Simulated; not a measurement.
# Sr4O8Pb2, a composed functional: a self-consistent calculation at fixed positions

Program: an electronic-structure code (development build), plane waves with its own PAW datasets. The cell is strained, with displaced atoms. It was generated, and needn't be a real material.

## Input

Lengths are in Å, energies in eV and positions fractional. Keys for the starting density, mixing and convergence are left out.

```yaml
crystal:
  lattice:
    - [6.273064, -0.019671, 0.000349]
    - [-0.032152, 10.325519, 0.009682]
    - [0.000199, 0.003367, 3.543717]
  atoms:
    - { symbol: Sr, position: [0.075154, 0.313441, 0.49256] }
    - { symbol: Sr, position: [0.941222, 0.673401, 0.508855] }
    - { symbol: Sr, position: [0.57802, 0.183933, 0.480223] }
    - { symbol: Sr, position: [0.428695, 0.806735, 0.503886] }
    - { symbol: O, position: [0.362733, 0.302195, 0.020413] }
    - { symbol: O, position: [0.638201, 0.692771, 0.003255] }
    - { symbol: O, position: [0.858649, 0.192186, 0.989553] }
    - { symbol: O, position: [0.142982, 0.809649, 0.969382] }
    - { symbol: O, position: [0.225452, 0.054356, 0.524349] }
    - { symbol: O, position: [0.770246, 0.951378, 0.465321] }
    - { symbol: O, position: [0.717692, 0.444281, 0.487822] }
    - { symbol: O, position: [0.285685, 0.547109, 0.509137] }
    - { symbol: Pb, position: [0.00573, 0.002956, 0.999334] }
    - { symbol: Pb, position: [0.49517, 0.495885, 0.035824] }
kpoints:
  mp_grid: { grid: [3, 2, 5], shift: [0.5, 0.5, 0.0] }
magnetization:
  spin_polarized: false
scf:
  occupations: { method: fermi_dirac }
  lower_state_search: "off"
hamiltonian:
  pseudopotentials: { kind: paw }
  xc: { exchange: { slater: 0.8, b88: 0.2 }, correlation: pbe }
basis:
  ecutwfc: 420
```

## Result

- Free energy: -41340.7604 eV per cell, -2952.9115 eV per atom (its zero depends on the PAW datasets)
- Energy extrapolated to zero smearing: -41340.7601 eV per cell
- Valence electrons: 116
- k-points at the start of the run: 15
- Spin: not polarised

Electrons near each atom are the smooth valence density's integral over a sphere (radii in Å: Sr 1.40, O 0.95, Pb 1.40). The spheres may overlap, only waves up to 11 Å⁻¹ are summed, and the values aren't ionic charges.

| Atom | Electrons |
|---|---|
| Sr 1 | 8.12 |
| Sr 2 | 8.09 |
| Sr 3 | 8.13 |
| Sr 4 | 8.13 |
| O 5 | 5.58 |
| O 6 | 5.55 |
| O 7 | 5.58 |
| O 8 | 5.57 |
| O 9 | 5.51 |
| O 10 | 5.48 |
| O 11 | 5.52 |
| O 12 | 5.54 |
| Pb 13 | 12.03 |
| Pb 14 | 12.09 |

Long-wave Fourier components of the smooth valence density, as the integral over the cell of the density times exp(-iG·r), in electrons:

| h k l | d, Å | Re | Im |
|---|---|---|---|
| 0 1 0 | 10.325 | -0.58 | -1.30 |
| 1 0 0 | 6.273 | -0.79 | -1.14 |
| 1 -1 0 | 5.376 | 19.3 | 0.46 |
| 1 1 0 | 5.346 | 20.8 | 0.04 |
| 0 2 0 | 5.163 | 2.58 | -1.21 |
| 1 -2 0 | 3.998 | -5.45 | 1.40 |
| 1 2 0 | 3.974 | 6.49 | -1.00 |
| 0 0 1 | 3.544 | -5.36 | -2.26 |
| 0 3 0 | 3.442 | 0.17 | -0.87 |
| 0 1 1 | 3.354 | -0.85 | 2.07 |
| 0 1 -1 | 3.350 | 3.05 | -2.05 |
| 2 0 0 | 3.136 | 6.77 | -1.03 |
| 1 0 1 | 3.086 | 2.88 | 3.27 |
| 1 0 -1 | 3.085 | -2.04 | -3.46 |

This state isn't known to be the ground state.
